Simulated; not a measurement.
# Se8Cu4Ce4, a composed functional: a self-consistent calculation at fixed positions

Program: an electronic-structure code (development build), plane waves with its own PAW datasets. The cell is strained, with displaced atoms. It was generated, and needn't be a real material.

## Input

Lengths are in Å, energies in eV and positions fractional. Keys for the starting density, mixing and convergence are left out.

```yaml
crystal:
  lattice:
    - [6.639281, -0.035637, -0.02084]
    - [-0.039685, 7.472725, -0.000209]
    - [-0.926862, 0.004661, 6.998519]
  atoms:
    - { symbol: Se, position: [0.584163, 0.254818, 0.004909] }
    - { symbol: Se, position: [0.379817, 0.783579, 0.479501] }
    - { symbol: Se, position: [0.39094, 0.702674, 0.987844] }
    - { symbol: Se, position: [0.62424, 0.204271, 0.479615] }
    - { symbol: Se, position: [0.11592, 0.413077, 0.300945] }
    - { symbol: Se, position: [0.921772, 0.920573, 0.23106] }
    - { symbol: Se, position: [0.878118, 0.615759, 0.718368] }
    - { symbol: Se, position: [0.122934, 0.108194, 0.764901] }
    - { symbol: Cu, position: [0.063992, 0.639184, 0.032894], spin: 1.0 }
    - { symbol: Cu, position: [0.928758, 0.15591, 0.431295], spin: 1.0 }
    - { symbol: Cu, position: [0.923168, 0.357091, 0.975746], spin: 1.0 }
    - { symbol: Cu, position: [0.079663, 0.827163, 0.551236], spin: 1.0 }
    - { symbol: Ce, position: [0.303068, 0.061252, 0.184896], spin: 1.0 }
    - { symbol: Ce, position: [0.734146, 0.534155, 0.314964], spin: 1.0 }
    - { symbol: Ce, position: [0.719995, 0.91563, 0.807762], spin: 1.0 }
    - { symbol: Ce, position: [0.323404, 0.449142, 0.689342], spin: 1.0 }
kpoints:
  mp_grid: { grid: [3, 3, 3], shift: [0.0, 0.5, 0.0] }
magnetization:
  spin_polarized: true
scf:
  occupations: { method: fermi_dirac }
  lower_state_search: "off"
hamiltonian:
  pseudopotentials: { kind: paw }
  xc:
    exchange: { pbe: { weight: 1.0, kappa: 0.892, mu: 0.1059 } }
    correlation: { lda: 1.0 }
basis:
  ecutwfc: 420
```

## Result

- Free energy: -96101.1266 eV per cell, -6006.3204 eV per atom (its zero depends on the PAW datasets)
- Energy extrapolated to zero smearing: -96100.6813 eV per cell
- Valence electrons: 252
- k-points at the start of the run: 14
- Spin: collinear

Electrons near each atom are the smooth valence density's integral over a sphere (radii in Å: Se 1.40, Cu 1.40, Ce 1.40). The spheres may overlap, only waves up to 11 Å⁻¹ are summed, and the values aren't ionic charges. The spin moments are the program's own, from other spheres that don't overlap.

| Atom | Electrons | Spin moment, μB |
|---|---|---|
| Se 1 | 15.22 | -0.02 |
| Se 2 | 15.33 | -0.02 |
| Se 3 | 15.24 | -0.02 |
| Se 4 | 15.37 | -0.02 |
| Se 5 | 15.28 | -0.01 |
| Se 6 | 15.28 | -0.01 |
| Se 7 | 15.32 | -0.01 |
| Se 8 | 15.13 | -0.02 |
| Cu 9 | 18.77 | 0.00 |
| Cu 10 | 19.03 | -0.01 |
| Cu 11 | 18.56 | 0.00 |
| Cu 12 | 18.88 | -0.01 |
| Ce 13 | 9.39 | 0.83 |
| Ce 14 | 9.40 | 0.92 |
| Ce 15 | 9.41 | 0.89 |
| Ce 16 | 9.36 | 0.92 |

Long-wave Fourier components of the smooth valence density, as its integral over the cell times exp(-iG·r), in electrons:

| h k l | d, Å | Re | Im |
|---|---|---|---|
| 0 1 0 | 7.472 | -2.35 | 0.57 |
| 0 0 1 | 6.996 | -2.40 | -5.15 |
| 1 0 0 | 6.579 | 53.5 | -2.78 |
| 1 0 -1 | 5.150 | -5.23 | 4.95 |
| 0 1 -1 | 5.107 | -18.1 | 0.67 |
| 0 1 1 | 5.107 | -39.7 | -4.28 |
| 1 -1 0 | 4.964 | -30.2 | -3.56 |
| 1 1 0 | 4.912 | 24.7 | 4.46 |
| 1 0 1 | 4.500 | -1.67 | -3.71 |
| 1 -1 -1 | 4.257 | -27.9 | -11.2 |
| 1 1 -1 | 4.224 | -28.4 | 8.01 |
| 1 -1 1 | 3.868 | -6.16 | 7.35 |
| 1 1 1 | 3.843 | -19.1 | -5.27 |
| 0 2 0 | 3.736 | -31.1 | -10.3 |

This state isn't known to be the ground state. An open f shell has many self-consistent states, and a run often ends in a higher one.
